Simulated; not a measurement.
# Cl8Sn4, PBE: a self-consistent calculation at fixed positions

Program: an electronic-structure code (development build), plane waves with its own PAW datasets. The cell is disordered. It was generated, and needn't be a real material.

## Input

Lengths are in Å, energies in eV and positions fractional. Keys for the starting density, mixing and convergence are left out.

```yaml
crystal:
  lattice:
    - [6.354004, -0.522666, -0.280575]
    - [-1.334508, 7.548842, -0.758724]
    - [0.090339, 0.754799, 7.455456]
  atoms:
    - { symbol: Cl, position: [0.476807, 0.006037, 0.118589] }
    - { symbol: Cl, position: [0.816085, 0.397048, 0.812108] }
    - { symbol: Cl, position: [0.024641, 0.995967, 0.13372] }
    - { symbol: Cl, position: [0.756618, 0.013132, 0.827049] }
    - { symbol: Cl, position: [0.564155, 0.67312, 0.634387] }
    - { symbol: Cl, position: [0.321869, 0.28941, 0.325873] }
    - { symbol: Cl, position: [0.52244, 0.024242, 0.498063] }
    - { symbol: Cl, position: [0.004812, 0.016565, 0.513857] }
    - { symbol: Sn, position: [0.161667, 0.775606, 0.81331] }
    - { symbol: Sn, position: [0.300292, 0.245313, 0.830072] }
    - { symbol: Sn, position: [0.63201, 0.651124, 0.060784] }
    - { symbol: Sn, position: [0.837417, 0.41455, 0.389398] }
kpoints:
  mp_grid: { grid: [3, 3, 3], shift: [0.0, 0.5, 0.5] }
magnetization:
  spin_polarized: false
scf:
  occupations: { method: fermi_dirac, width: 0.0142 }
  lower_state_search: "off"
hamiltonian:
  pseudopotentials: { kind: paw }
  xc: pbe
basis:
  ecutwfc: 420
```

## Result

- Free energy: -32733.2194 eV per cell, -2727.7683 eV per atom (its zero depends on the PAW datasets)
- Energy extrapolated to zero smearing: -32733.2137 eV per cell
- Valence electrons: 112
- k-points at the start of the run: 14
- Spin: not polarised

Electrons near each atom are the smooth valence density's integral over a sphere (radii in Å: Cl 1.28, Sn 1.40). The spheres may overlap, only waves up to 11 Å⁻¹ are summed, and the values aren't ionic charges.

| Atom | Electrons |
|---|---|
| Cl 1 | 6.07 |
| Cl 2 | 6.11 |
| Cl 3 | 6.07 |
| Cl 4 | 6.07 |
| Cl 5 | 6.10 |
| Cl 6 | 6.08 |
| Cl 7 | 6.04 |
| Cl 8 | 6.06 |
| Sn 9 | 11.80 |
| Sn 10 | 11.77 |
| Sn 11 | 11.84 |
| Sn 12 | 11.77 |

Long-wave Fourier components of the smooth valence density, as the integral over the cell of the density times exp(-iG·r), in electrons:

| h k l | d, Å | Re | Im |
|---|---|---|---|
| 0 0 1 | 7.488 | 7.19 | 11.7 |
| 0 1 0 | 7.461 | 6.50 | -2.91 |
| 1 0 0 | 6.176 | -4.87 | 4.81 |
| 1 -1 0 | 5.473 | 8.38 | -11.4 |
| 0 1 -1 | 5.316 | 7.92 | 7.83 |
| 0 1 1 | 5.255 | -3.58 | 13.7 |
| 1 0 -1 | 4.865 | -15.2 | -6.82 |
| 1 0 1 | 4.670 | 4.27 | -2.40 |
| 1 -1 -1 | 4.479 | 11.4 | 1.01 |
| 1 -1 1 | 4.360 | 10.7 | -3.62 |
| 1 1 0 | 4.265 | -3.94 | -15.4 |
| 1 1 -1 | 3.764 | 8.48 | -3.98 |
| 0 0 2 | 3.744 | -3.10 | 13.8 |
| 0 2 0 | 3.731 | 0.22 | 1.45 |

This state isn't known to be the ground state.
